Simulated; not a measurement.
# H2La, PBE with spin-orbit coupling: a self-consistent calculation at fixed positions

Program: an electronic-structure code (development build), plane waves with its own PAW datasets. The cell is a known structure type with other elements put in, at an estimated volume. It was generated, and needn't be a real material.

## Input

Lengths are in Å, energies in eV and positions fractional. Keys for the starting density, mixing and convergence are left out.

```yaml
crystal:
  lattice:
    - [3.471896, 0.0, 0.0]
    - [-1.735948, 3.00675, 0.0]
    - [0.0, 0.0, 3.966214]
  atoms:
    - { symbol: H, position: [0.3333, 0.6667, 0.5] }
    - { symbol: H, position: [0.6666, 0.3333, 0.5] }
    - { symbol: La, position: [0.0, 0.0, 0.0] }
kpoints:
  mp_grid: { grid: [6, 6, 5], shift: [0.0, 0.0, 0.5] }
magnetization:
  noncollinear: true
  spin_orbit: true
scf:
  occupations: { method: fermi_dirac, width: 0.0151 }
hamiltonian:
  pseudopotentials: { kind: paw_fr }
  xc: pbe
basis:
  ecutwfc: 420
```

## Result

- Free energy: -6287.0862 eV per cell, -2095.6954 eV per atom (its zero depends on the PAW datasets)
- Energy extrapolated to zero smearing: -6287.0850 eV per cell
- Valence electrons: 13
- k-points at the start of the run: 39
- Spin: spinor wavefunctions, with every site's spin moment under 0.01 μB

Electrons near each atom are the smooth valence density's integral over a sphere (radii in Å: H 0.66, La 1.40). The spheres may overlap, only waves up to 11 Å⁻¹ are summed, and the values aren't ionic charges.

| Atom | Electrons |
|---|---|
| H 1 | 0.57 |
| H 2 | 0.57 |
| La 3 | 8.28 |

Long-wave Fourier components of the smooth valence density, as its integral over the cell times exp(-iG·r), in electrons:

| h k l | d, Å | Re | Im |
|---|---|---|---|
| 0 0 1 | 3.966 | 4.34 | 0.00 |
| 1 0 0 | 3.007 | 3.20 | 0.00 |
| 1 -1 0 | 3.007 | 3.20 | 0.00 |
| 0 1 0 | 3.007 | 3.20 | 0.00 |
| 1 0 1 | 2.396 | 3.07 | 0.00 |
| 1 0 -1 | 2.396 | 3.07 | 0.00 |
| 1 -1 1 | 2.396 | 3.07 | 0.00 |
| 1 -1 -1 | 2.396 | 3.07 | 0.00 |
| 0 1 1 | 2.396 | 3.07 | 0.00 |
| 0 1 -1 | 2.396 | 3.07 | 0.00 |
| 0 0 2 | 1.983 | 2.31 | 0.00 |
| 2 -1 0 | 1.736 | 1.35 | 0.00 |
| 1 1 0 | 1.736 | 1.35 | 0.00 |
| 1 -2 0 | 1.736 | 1.35 | 0.00 |

This state isn't known to be the ground state.
